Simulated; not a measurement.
# Rb4B4H8, r2SCAN: a self-consistent calculation at fixed positions

Program: an electronic-structure code (development build), plane waves with its own PAW datasets. The cell is a known structure type with other elements put in, then strained and with its atoms displaced. It was generated, and needn't be a real material.

## Input

Lengths are in Å, energies in eV and positions fractional. Keys for the starting density, mixing and convergence are left out.

```yaml
crystal:
  lattice:
    - [6.958439, 0.039447, 0.04345]
    - [0.02373, 4.271526, 0.10352]
    - [0.055651, 0.220408, 9.618627]
  atoms:
    - { symbol: Rb, position: [0.38519, 0.246803, 0.173573] }
    - { symbol: Rb, position: [0.089298, 0.731286, 0.671633] }
    - { symbol: Rb, position: [0.869099, 0.226646, 0.323521] }
    - { symbol: Rb, position: [0.6001, 0.748938, 0.823015] }
    - { symbol: B, position: [0.441949, 0.215757, 0.53369] }
    - { symbol: B, position: [0.047991, 0.75345, 0.03458] }
    - { symbol: B, position: [0.933884, 0.2489, 0.95429] }
    - { symbol: B, position: [0.566801, 0.74857, 0.461864] }
    - { symbol: H, position: [0.222904, 0.21196, 0.492519] }
    - { symbol: H, position: [0.270684, 0.763442, 0.987127] }
    - { symbol: H, position: [0.723094, 0.244463, 0.996277] }
    - { symbol: H, position: [0.756786, 0.727096, 0.514612] }
    - { symbol: H, position: [0.11368, 0.756481, 0.206775] }
    - { symbol: H, position: [0.416667, 0.254282, 0.706796] }
    - { symbol: H, position: [0.590426, 0.74516, 0.287468] }
    - { symbol: H, position: [0.901553, 0.230973, 0.792264] }
kpoints:
  mp_grid: { grid: [3, 4, 2], shift: [0.5, 0.5, 0.0] }
magnetization:
  spin_polarized: false
scf:
  occupations: { method: cold, width: 0.0501 }
  lower_state_search: "off"
hamiltonian:
  pseudopotentials: { kind: paw }
  xc: r2scan
total_charge: -1
basis:
  ecutwfc: 500
```

## Result

- Free energy: -13856.2233 eV per cell, -866.0140 eV per atom (its zero depends on the PAW datasets)
- Energy extrapolated to zero smearing: -13856.2240 eV per cell
- Valence electrons: 57
- k-points at the start of the run: 12
- Spin: not polarised

Electrons near each atom are the smooth valence density's integral over a sphere (radii in Å: Rb 1.40, B 1.15, H 0.66). The spheres may overlap, only waves up to 11 Å⁻¹ are summed, and the values aren't ionic charges.

| Atom | Electrons |
|---|---|
| Rb 1 | 7.49 |
| Rb 2 | 7.49 |
| Rb 3 | 7.49 |
| Rb 4 | 7.49 |
| B 5 | 2.25 |
| B 6 | 2.21 |
| B 7 | 2.32 |
| B 8 | 2.35 |
| H 9 | 0.63 |
| H 10 | 0.63 |
| H 11 | 0.66 |
| H 12 | 0.69 |
| H 13 | 0.60 |
| H 14 | 0.61 |
| H 15 | 0.61 |
| H 16 | 0.63 |

Long-wave Fourier components of the smooth valence density, as its integral over the cell times exp(-iG·r), in electrons:

| h k l | d, Å | Re | Im |
|---|---|---|---|
| 0 0 1 | 9.610 | -0.09 | 0.20 |
| 1 0 0 | 6.958 | -0.42 | 1.32 |
| 1 0 1 | 5.667 | -0.61 | 0.02 |
| 1 0 -1 | 5.605 | -0.24 | -1.44 |
| 0 0 2 | 4.805 | -6.38 | 0.04 |
| 0 1 0 | 4.268 | 0.97 | 0.09 |
| 1 0 2 | 3.975 | -12.9 | -1.39 |
| 0 1 1 | 3.970 | -14.9 | -1.51 |
| 1 0 -2 | 3.933 | 13.3 | 0.39 |
| 0 1 -1 | 3.834 | 13.9 | 1.02 |
| 1 1 0 | 3.656 | -0.02 | 0.84 |
| 1 -1 0 | 3.621 | -0.26 | -0.16 |
| 2 0 0 | 3.479 | 6.60 | 0.48 |
| 1 1 1 | 3.471 | 0.71 | -1.71 |

This state isn't known to be the ground state.
